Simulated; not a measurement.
# Si2Pd2Th, PBE: a self-consistent calculation at fixed positions

Program: an electronic-structure code (development build), plane waves with its own PAW datasets. The cell is a known structure type with other elements put in, at an estimated volume. It was generated, and needn't be a real material.

## Input

Lengths are in Å, energies in eV and positions fractional. Keys for the starting density, mixing and convergence are left out.

```yaml
crystal:
  lattice:
    - [0.0, 4.287961, 0.0]
    - [4.287961, 0.0, 0.0]
    - [2.14398, 2.14398, -4.929981]
  atoms:
    - { symbol: Si, position: [0.375, 0.375, 0.25] }
    - { symbol: Si, position: [0.625, 0.625, 0.75] }
    - { symbol: Pd, position: [0.75, 0.25, 0.5] }
    - { symbol: Pd, position: [0.25, 0.75, 0.5] }
    - { symbol: Th, position: [0.0, 0.0, 0.0] }
kpoints:
  mp_grid: { grid: [5, 5, 4], shift: [0.5, 0.5, 0.0] }
magnetization:
  spin_polarized: false
scf:
  occupations: { method: fermi_dirac, width: 0.0772 }
  lower_state_search: "off"
hamiltonian:
  pseudopotentials: { kind: paw }
  xc: pbe
basis:
  ecutwfc: 420
```

## Result

- Free energy: -28455.7030 eV per cell, -5691.1406 eV per atom (its zero depends on the PAW datasets)
- Energy extrapolated to zero smearing: -28455.6870 eV per cell
- Valence electrons: 56
- k-points at the start of the run: 33
- Spin: not polarised

Electrons near each atom are the smooth valence density's integral over a sphere (radii in Å: Si 1.40, Pd 1.40, Th 1.40). The spheres may overlap, only waves up to 11 Å⁻¹ are summed, and the values aren't ionic charges.

| Atom | Electrons |
|---|---|
| Si 1 | 3.63 |
| Si 2 | 3.63 |
| Pd 3 | 17.56 |
| Pd 4 | 17.56 |
| Th 5 | 8.47 |

Long-wave Fourier components of the smooth valence density, as its integral over the cell times exp(-iG·r), in electrons:

| h k l | d, Å | Re | Im |
|---|---|---|---|
| 0 0 1 | 4.930 | -22.7 | 0.00 |
| 0 1 0 | 3.932 | 3.17 | 0.00 |
| 0 1 1 | 3.932 | 3.18 | 0.00 |
| 1 0 0 | 3.932 | 3.17 | 0.00 |
| 1 0 1 | 3.932 | 3.18 | 0.00 |
| 1 1 1 | 3.032 | -17.5 | 0.00 |
| 1 -1 0 | 3.032 | -17.5 | 0.00 |
| 0 1 2 | 2.608 | 3.58 | 0.00 |
| 0 1 -1 | 2.608 | 3.59 | 0.00 |
| 1 0 2 | 2.608 | 3.58 | 0.00 |
| 1 0 -1 | 2.608 | 3.59 | 0.00 |
| 1 1 2 | 2.583 | 23.0 | 0.00 |
| 1 -1 1 | 2.583 | 23.0 | 0.00 |
| 1 -1 -1 | 2.583 | 23.0 | 0.00 |

This state isn't known to be the ground state.
